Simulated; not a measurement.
# Se4Sb2Tl2Sn2Na2N2, r2SCAN: a self-consistent calculation at fixed positions

Program: an electronic-structure code (development build), plane waves with its own PAW datasets. The cell is a stack of two films. It was generated, and needn't be a real material.

## Input

Lengths are in Å, energies in eV and positions fractional. Keys for the starting density, mixing and convergence are left out.

```yaml
crystal:
  lattice:
    - [3.658792, -0.018195, -0.04649]
    - [0.867616, -11.130475, -0.108266]
    - [-0.106869, 0.072688, 8.252806]
  atoms:
    - { symbol: Se, position: [0.68844, 0.472695, 0.455915] }
    - { symbol: Se, position: [0.208986, 0.991007, 0.467912] }
    - { symbol: Se, position: [0.708486, 0.941927, 0.45283] }
    - { symbol: Se, position: [0.199353, 0.438131, 0.447475] }
    - { symbol: Sb, position: [0.701526, 0.212739, 0.149347] }
    - { symbol: Sb, position: [0.182999, 0.710729, 0.149746] }
    - { symbol: Tl, position: [0.214205, 0.216991, 0.460093] }
    - { symbol: Tl, position: [0.692166, 0.710049, 0.448641] }
    - { symbol: Sn, position: [0.567507, 0.19189, 0.740189] }
    - { symbol: Sn, position: [0.319515, 0.656832, 0.860355] }
    - { symbol: Na, position: [0.927172, 0.443617, 0.713539] }
    - { symbol: Na, position: [0.180264, 0.937989, 0.76642] }
    - { symbol: "N", position: [0.03541, 0.263495, 0.840564] }
    - { symbol: "N", position: [0.782018, 0.779709, 0.822207] }
kpoints:
  mp_grid: { grid: [5, 2, 3], shift: [0.0, 0.5, 0.5] }
magnetization:
  spin_polarized: false
scf:
  occupations: { method: fermi_dirac }
  lower_state_search: "off"
hamiltonian:
  pseudopotentials: { kind: paw }
  xc: r2scan
basis:
  ecutwfc: 500
```

## Result

- Free energy: -73628.2805 eV per cell, -5259.1629 eV per atom (its zero depends on the PAW datasets)
- Energy extrapolated to zero smearing: -73628.1598 eV per cell
- Valence electrons: 176
- k-points at the start of the run: 15
- Spin: not polarised

Electrons near each atom are the smooth valence density's integral over a sphere (radii in Å: Se 1.40, Sb 1.40, Tl 1.40, Sn 1.40, Na 1.40, N 1.02). The spheres may overlap, only waves up to 11 Å⁻¹ are summed, and the values aren't ionic charges.

| Atom | Electrons |
|---|---|
| Se 1 | 16.91 |
| Se 2 | 16.66 |
| Se 3 | 16.59 |
| Se 4 | 16.94 |
| Sb 5 | 12.85 |
| Sb 6 | 13.11 |
| Tl 7 | 11.62 |
| Tl 8 | 11.42 |
| Sn 9 | 12.41 |
| Sn 10 | 12.33 |
| Na 11 | 8.74 |
| Na 12 | 8.35 |
| N 13 | 4.66 |
| N 14 | 4.53 |

Long-wave Fourier components of the smooth valence density, as its integral over the cell times exp(-iG·r), in electrons:

| h k l | d, Å | Re | Im |
|---|---|---|---|
| 0 1 0 | 11.125 | -2.57 | -3.35 |
| 0 0 1 | 8.250 | -52.9 | 2.35 |
| 0 1 -1 | 6.683 | -5.22 | 8.32 |
| 0 1 1 | 6.572 | 0.61 | 11.3 |
| 0 2 0 | 5.562 | -3.55 | -0.51 |
| 0 2 -1 | 4.650 | -44.7 | -28.7 |
| 0 2 1 | 4.575 | -47.3 | -24.3 |
| 0 0 2 | 4.125 | 21.6 | 29.3 |
| 0 1 -2 | 3.890 | 8.20 | 7.93 |
| 0 1 2 | 3.846 | -11.8 | 0.72 |
| 0 3 0 | 3.708 | 2.43 | 3.51 |
| 1 0 0 | 3.646 | 0.74 | -5.13 |
| 1 1 0 | 3.552 | 2.87 | -0.95 |
| 0 3 -1 | 3.405 | 11.8 | 9.93 |

This state isn't known to be the ground state.
